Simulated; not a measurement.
# Yb4Ge4Ir4, PBE: a self-consistent calculation at fixed positions

Program: an electronic-structure code (development build), plane waves with its own PAW datasets. The cell matches entry 1535250 of the Crystallography Open Database, at 1.047 times its volume per atom.

## Input

Lengths are in Å, energies in eV and positions fractional. Keys for the starting density, mixing and convergence are left out.

```yaml
crystal:
  lattice:
    - [6.814749, 0.0, 0.0]
    - [0.0, 4.280733, 0.0]
    - [0.0, 0.0, 7.688768]
  atoms:
    - { symbol: Yb, position: [0.99007, 0.25, 0.68997] }
    - { symbol: Yb, position: [0.50993, 0.75, 0.18997] }
    - { symbol: Yb, position: [0.49007, 0.25, 0.81003] }
    - { symbol: Yb, position: [0.00993, 0.75, 0.31003] }
    - { symbol: Ge, position: [0.2106, 0.25, 0.1148] }
    - { symbol: Ge, position: [0.2894, 0.75, 0.6148] }
    - { symbol: Ge, position: [0.7106, 0.25, 0.3852] }
    - { symbol: Ge, position: [0.7894, 0.75, 0.8852] }
    - { symbol: Ir, position: [0.33885, 0.25, 0.43805] }
    - { symbol: Ir, position: [0.16115, 0.75, 0.93805] }
    - { symbol: Ir, position: [0.83885, 0.25, 0.06195] }
    - { symbol: Ir, position: [0.66115, 0.75, 0.56195] }
kpoints:
  mp_grid: { grid: [3, 4, 3], shift: [0.0, 0.5, 0.0] }
magnetization:
  spin_polarized: false
scf:
  occupations: { method: fermi_dirac }
  lower_state_search: "off"
hamiltonian:
  pseudopotentials: { kind: paw }
  xc: pbe
basis:
  ecutwfc: 420
```

## Result

- Free energy: -120110.3611 eV per cell, -10009.1968 eV per atom (its zero depends on the PAW datasets)
- Energy extrapolated to zero smearing: -120110.0413 eV per cell
- Valence electrons: 220
- k-points at the start of the run: 8
- Spin: not polarised

Electrons near each atom are the smooth valence density's integral over a sphere (radii in Å: Yb 1.40, Ge 1.40, Ir 1.40). The spheres may overlap, only waves up to 11 Å⁻¹ are summed, and the values aren't ionic charges.

| Atom | Electrons |
|---|---|
| Yb 1 | 22.12 |
| Yb 2 | 22.12 |
| Yb 3 | 22.12 |
| Yb 4 | 22.12 |
| Ge 5 | 13.25 |
| Ge 6 | 13.25 |
| Ge 7 | 13.25 |
| Ge 8 | 13.25 |
| Ir 9 | 16.04 |
| Ir 10 | 16.04 |
| Ir 11 | 16.04 |
| Ir 12 | 16.04 |

Long-wave Fourier components of the smooth valence density, as its integral over the cell times exp(-iG·r), in electrons:

| h k l | d, Å | Re | Im |
|---|---|---|---|
| 1 0 1 | 5.100 | 6.10 | 0.00 |
| 1 0 -1 | 5.100 | 6.10 | 0.00 |
| 0 0 2 | 3.844 | -14.1 | 0.00 |
| 0 1 1 | 3.740 | 21.7 | 0.00 |
| 0 1 -1 | 3.740 | -21.7 | 0.00 |
| 2 0 0 | 3.407 | 13.7 | 0.00 |
| 1 0 2 | 3.348 | -10.2 | 0.00 |
| 1 0 -2 | 3.348 | 10.2 | 0.00 |
| 1 1 1 | 3.279 | 2.92 | 0.00 |
| 1 1 -1 | 3.279 | 2.92 | 0.00 |
| 1 -1 1 | 3.279 | -2.92 | 0.00 |
| 1 -1 -1 | 3.279 | -2.92 | 0.00 |
| 2 0 1 | 3.115 | -6.12 | 0.00 |
| 2 0 -1 | 3.115 | 6.12 | 0.00 |

This state isn't known to be the ground state.
